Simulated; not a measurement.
# Se2W6, LDA: a self-consistent calculation at fixed positions

Program: an electronic-structure code (development build), plane waves with its own PAW datasets. The cell is a known structure type with other elements put in, at an estimated volume. It was generated, and needn't be a real material.

## Input

Lengths are in Å, energies in eV and positions fractional. Keys for the starting density, mixing and convergence are left out.

```yaml
crystal:
  lattice:
    - [5.69479, 0.0, 0.0]
    - [-2.847395, 4.931835, 0.0]
    - [-2.847395, 1.643945, 5.250165]
  atoms:
    - { symbol: Se, position: [0.0, 0.0, 0.0] }
    - { symbol: Se, position: [0.5, 0.5, 0.5] }
    - { symbol: W, position: [0.8919, 0.75, 0.75], spin: 1, spin_axis: [0.72954, 0.58225, -0.35884] }
    - { symbol: W, position: [0.25, 0.3919, 0.75], spin: 1, spin_axis: [0.26396, -0.09985, -0.95935] }
    - { symbol: W, position: [0.6081, 0.1081, 0.75], spin: 1, spin_axis: [-0.6787, 0.53264, 0.50562] }
    - { symbol: W, position: [0.1081, 0.25, 0.25], spin: 1, spin_axis: [-0.37144, -0.87887, -0.29936] }
    - { symbol: W, position: [0.75, 0.6081, 0.25], spin: 1, spin_axis: [-0.6443, 0.28905, 0.70805] }
    - { symbol: W, position: [0.3919, 0.8919, 0.25], spin: 1, spin_axis: [-0.94679, 0.3156, 0.06312] }
kpoints:
  mp_grid: { grid: [4, 4, 4], shift: [0.0, 0.0, 0.0] }
magnetization:
  noncollinear: true
  spin_orbit: false
scf:
  occupations: { method: fermi_dirac }
hamiltonian:
  pseudopotentials: { kind: paw }
  xc: lda
basis:
  ecutwfc: 420
```

## Result

- Free energy: -71529.6374 eV per cell, -8941.2047 eV per atom (its zero depends on the PAW datasets)
- Energy extrapolated to zero smearing: -71529.4818 eV per cell
- Valence electrons: 116
- k-points at the start of the run: 64
- Spin: spinor wavefunctions, with every site's spin moment under 0.01 μB

Electrons near each atom are the smooth valence density's integral over a sphere (radii in Å: Se 1.40, W 1.40). The spheres may overlap, only waves up to 11 Å⁻¹ are summed, and the values aren't ionic charges.

| Atom | Electrons |
|---|---|
| Se 1 | 17.05 |
| Se 2 | 17.05 |
| W 3 | 12.56 |
| W 4 | 12.56 |
| W 5 | 12.56 |
| W 6 | 12.56 |
| W 7 | 12.56 |
| W 8 | 12.56 |

Long-wave Fourier components of the smooth valence density, as its integral over the cell times exp(-iG·r), in electrons:

| h k l | d, Å | Re | Im |
|---|---|---|---|
| 0 1 1 | 4.180 | 30.6 | 0.00 |
| 1 0 -1 | 4.180 | 30.6 | 0.00 |
| 1 -1 0 | 4.180 | 30.6 | 0.00 |
| 0 1 -1 | 3.077 | 18.0 | 0.00 |
| 1 -1 -2 | 3.077 | 18.0 | 0.00 |
| 1 0 1 | 3.077 | 18.0 | 0.00 |
| 1 1 0 | 2.847 | 0.90 | 0.00 |
| 1 -2 -1 | 2.847 | 0.90 | 0.00 |
| 2 -1 -1 | 2.847 | 0.90 | 0.00 |
| 0 0 2 | 2.625 | -17.0 | 0.00 |
| 1 1 1 | 2.503 | -29.1 | 0.00 |
| 1 1 -1 | 2.503 | 29.1 | 0.00 |
| 1 -2 0 | 2.503 | -29.1 | 0.00 |
| 1 -2 -2 | 2.503 | 29.1 | 0.00 |

This state isn't known to be the ground state.
